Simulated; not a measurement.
# Ga9K3, r2SCAN: a self-consistent calculation at fixed positions

Program: an electronic-structure code (development build), plane waves with its own PAW datasets. The cell matches entry 1523230 of the Crystallography Open Database, at 0.991 times its volume per atom.

## Input

Lengths are in Å, energies in eV and positions fractional. Keys for the starting density, mixing and convergence are left out.

```yaml
crystal:
  lattice:
    - [0.0, 6.258807, 0.0]
    - [6.258807, 0.0, 0.0]
    - [3.129404, 3.129404, -7.376878]
  atoms:
    - { symbol: Ga, position: [0.3931, 0.6985, 0.2138] }
    - { symbol: Ga, position: [0.3015, 0.6069, 0.7862] }
    - { symbol: Ga, position: [0.3931, 0.0877, 0.2138] }
    - { symbol: Ga, position: [0.9123, 0.6069, 0.7862] }
    - { symbol: Ga, position: [0.2217, 0.428, 0.5566] }
    - { symbol: Ga, position: [0.572, 0.7783, 0.4434] }
    - { symbol: Ga, position: [0.2217, 0.0154, 0.5566] }
    - { symbol: Ga, position: [0.9846, 0.7783, 0.4434] }
    - { symbol: K, position: [0.8725, 0.3725, 0.255] }
    - { symbol: K, position: [0.6275, 0.1275, 0.745] }
    - { symbol: K, position: [0.0, 0.0, 0.0] }
    - { symbol: Ga, position: [0.5, 0.5, 0.0] }
kpoints:
  mp_grid: { grid: [3, 3, 3], shift: [0.0, 0.0, 0.0] }
magnetization:
  spin_polarized: false
scf:
  occupations: { method: fermi_dirac }
  lower_state_search: "off"
hamiltonian:
  pseudopotentials: { kind: paw }
  xc: r2scan
basis:
  ecutwfc: 500
```

## Result

- Free energy: -38742.4435 eV per cell, -3228.5370 eV per atom (its zero depends on the PAW datasets)
- Energy extrapolated to zero smearing: -38742.4280 eV per cell
- Valence electrons: 144
- k-points at the start of the run: 6
- Spin: not polarised

Electrons near each atom are the smooth valence density's integral over a sphere (radii in Å: Ga 1.40, K 1.40). The spheres may overlap, only waves up to 11 Å⁻¹ are summed, and the values aren't ionic charges.

| Atom | Electrons |
|---|---|
| Ga 1 | 12.08 |
| Ga 2 | 12.08 |
| Ga 3 | 12.08 |
| Ga 4 | 12.08 |
| Ga 5 | 12.02 |
| Ga 6 | 12.02 |
| Ga 7 | 12.02 |
| Ga 8 | 12.02 |
| K 9 | 7.86 |
| K 10 | 7.86 |
| K 11 | 7.86 |
| Ga 12 | 12.22 |

Long-wave Fourier components of the smooth valence density, as its integral over the cell times exp(-iG·r), in electrons:

| h k l | d, Å | Re | Im |
|---|---|---|---|
| 0 0 1 | 7.377 | -14.9 | 0.00 |
| 0 1 0 | 5.762 | -11.1 | 25.5 |
| 0 1 1 | 5.762 | -11.1 | -25.5 |
| 1 0 0 | 5.762 | -11.1 | -25.5 |
| 1 0 1 | 5.762 | -11.1 | 25.5 |
| 1 1 1 | 4.426 | 1.33 | 0.00 |
| 1 -1 0 | 4.426 | 1.33 | 0.00 |
| 0 1 2 | 3.867 | -11.7 | -3.98 |
| 0 1 -1 | 3.867 | -11.7 | 3.98 |
| 1 0 2 | 3.867 | -11.7 | 3.98 |
| 1 0 -1 | 3.867 | -11.7 | -3.98 |
| 1 1 0 | 3.795 | 2.91 | 0.00 |
| 1 1 2 | 3.795 | 2.91 | 0.00 |
| 1 -1 1 | 3.795 | 2.91 | 0.00 |

This state isn't known to be the ground state.
